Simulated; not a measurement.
# Sr4Se4, r2SCAN: a self-consistent calculation at fixed positions

Program: an electronic-structure code (development build), plane waves with its own PAW datasets. The cell is strained, with displaced atoms. It was generated, and needn't be a real material.

## Input

Lengths are in Å, energies in eV and positions fractional. Keys for the starting density, mixing and convergence are left out.

```yaml
crystal:
  lattice:
    - [-6.205903, 0.076266, -0.026666]
    - [0.026666, -0.007984, 6.346077]
    - [3.040019, 6.188668, 3.178387]
  atoms:
    - { symbol: Sr, position: [0.984823, 0.99375, 0.990099] }
    - { symbol: Sr, position: [0.509047, 0.494086, 0.992872] }
    - { symbol: Sr, position: [0.742211, 0.735847, 0.48639] }
    - { symbol: Sr, position: [0.274825, 0.252644, 0.502301] }
    - { symbol: Se, position: [0.735933, 0.247414, 0.500192] }
    - { symbol: Se, position: [0.237443, 0.743377, 0.506901] }
    - { symbol: Se, position: [0.987729, 0.495753, 0.01056] }
    - { symbol: Se, position: [0.491813, 0.000249, 0.982763] }
kpoints:
  mp_grid: { grid: [3, 3, 3], shift: [0.0, 0.0, 0.0] }
magnetization:
  spin_polarized: false
scf:
  occupations: { method: fermi_dirac, width: 0.0451 }
  lower_state_search: "off"
hamiltonian:
  pseudopotentials: { kind: paw }
  xc: r2scan
basis:
  ecutwfc: 500
```

## Result

- Free energy: -36151.6565 eV per cell, -4518.9571 eV per atom (its zero depends on the PAW datasets)
- Energy extrapolated to zero smearing: -36151.6565 eV per cell
- Valence electrons: 104
- k-points at the start of the run: 14
- Spin: not polarised

Electrons near each atom are the smooth valence density's integral over a sphere (radii in Å: Sr 1.40, Se 1.40). The spheres may overlap, only waves up to 11 Å⁻¹ are summed, and the values aren't ionic charges.

| Atom | Electrons |
|---|---|
| Sr 1 | 8.02 |
| Sr 2 | 8.03 |
| Sr 3 | 8.01 |
| Sr 4 | 8.04 |
| Se 5 | 15.17 |
| Se 6 | 15.15 |
| Se 7 | 15.16 |
| Se 8 | 15.17 |

Long-wave Fourier components of the smooth valence density, as the integral over the cell of the density times exp(-iG·r), in electrons:

| h k l | d, Å | Re | Im |
|---|---|---|---|
| 0 0 1 | 6.229 | -0.10 | 1.56 |
| 0 1 0 | 5.660 | -1.18 | -0.45 |
| 0 1 1 | 5.649 | 1.21 | 2.39 |
| 1 0 0 | 5.609 | -1.72 | 1.57 |
| 1 0 -1 | 5.500 | 0.23 | 3.79 |
| 1 -1 -1 | 4.455 | 0.07 | 1.95 |
| 1 1 0 | 4.418 | 0.02 | 1.95 |
| 1 -1 0 | 3.657 | -26.8 | -3.87 |
| 1 1 1 | 3.631 | -26.8 | -3.18 |
| 1 -1 -2 | 3.591 | -26.4 | -5.87 |
| 1 1 -1 | 3.577 | -26.2 | -5.19 |
| 1 0 1 | 3.491 | 2.37 | -0.84 |
| 0 1 -1 | 3.479 | 0.83 | -2.46 |
| 0 1 2 | 3.471 | -1.19 | 3.83 |

This state isn't known to be the ground state.
